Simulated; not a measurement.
# Hg2Cs2Y2S6, PBE: a self-consistent calculation at fixed positions

Program: an electronic-structure code (development build), plane waves with its own PAW datasets. The cell is a known structure type with other elements put in, then strained and with its atoms displaced. It was generated, and needn't be a real material.

## Input

Lengths are in Å, energies in eV and positions fractional. Keys for the starting density, mixing and convergence are left out.

```yaml
crystal:
  lattice:
    - [4.125524, -0.029462, 0.013061]
    - [2.118017, -7.844213, 0.00062]
    - [-0.034016, -0.008207, -10.59725]
  atoms:
    - { symbol: Hg, position: [0.458067, 0.095162, 0.749927] }
    - { symbol: Hg, position: [0.551474, 0.902161, 0.247872] }
    - { symbol: Cs, position: [0.740992, 0.516293, 0.751406] }
    - { symbol: Cs, position: [0.256974, 0.493233, 0.251309] }
    - { symbol: "Y", position: [0.993087, 0.997797, 0.000464] }
    - { symbol: "Y", position: [0.008742, 0.99824, 0.498749] }
    - { symbol: S, position: [0.385109, 0.244774, 0.958613] }
    - { symbol: S, position: [0.619227, 0.756818, 0.45771] }
    - { symbol: S, position: [0.621683, 0.755266, 0.03915] }
    - { symbol: S, position: [0.374622, 0.240981, 0.54025] }
    - { symbol: S, position: [0.060371, 0.876768, 0.749342] }
    - { symbol: S, position: [0.938419, 0.118394, 0.246443] }
kpoints:
  mp_grid: { grid: [5, 3, 2], shift: [0.5, 0.5, 0.0] }
magnetization:
  spin_polarized: false
scf:
  occupations: { method: fermi_dirac }
  lower_state_search: "off"
hamiltonian:
  pseudopotentials: { kind: paw }
  xc: pbe
basis:
  ecutwfc: 420
```

## Result

- Free energy: -52093.5949 eV per cell, -4341.1329 eV per atom (its zero depends on the PAW datasets)
- Energy extrapolated to zero smearing: -52093.5949 eV per cell
- Valence electrons: 116
- k-points at the start of the run: 16
- Spin: not polarised

Electrons near each atom are the smooth valence density's integral over a sphere (radii in Å: Hg 1.40, Cs 1.40, Y 1.40, S 1.32). The spheres may overlap, only waves up to 11 Å⁻¹ are summed, and the values aren't ionic charges.

| Atom | Electrons |
|---|---|
| Hg 1 | 18.65 |
| Hg 2 | 18.67 |
| Cs 3 | 6.69 |
| Cs 4 | 6.69 |
| Y 5 | 8.76 |
| Y 6 | 8.75 |
| S 7 | 5.30 |
| S 8 | 5.31 |
| S 9 | 5.31 |
| S 10 | 5.31 |
| S 11 | 5.32 |
| S 12 | 5.32 |

Long-wave Fourier components of the smooth valence density, as its integral over the cell times exp(-iG·r), in electrons:

| h k l | d, Å | Re | Im |
|---|---|---|---|
| 0 0 1 | 10.597 | 0.38 | -0.09 |
| 0 1 0 | 7.829 | 43.2 | 1.05 |
| 0 1 1 | 6.302 | 17.5 | 0.12 |
| 0 1 -1 | 6.292 | -17.3 | 0.09 |
| 0 0 2 | 5.298 | -22.3 | -0.21 |
| 0 1 2 | 4.391 | -6.43 | -1.09 |
| 0 1 -2 | 4.385 | -6.51 | 0.20 |
| 1 1 0 | 4.003 | -19.2 | 0.82 |
| 1 0 0 | 3.975 | -19.8 | 0.82 |
| 0 2 0 | 3.914 | 18.0 | -0.12 |
| 1 1 -1 | 3.752 | 5.65 | 0.86 |
| 1 1 1 | 3.738 | -5.49 | 0.58 |
| 1 0 -1 | 3.730 | -5.27 | 1.41 |
| 1 0 1 | 3.714 | 4.80 | 0.68 |

This state isn't known to be the ground state.
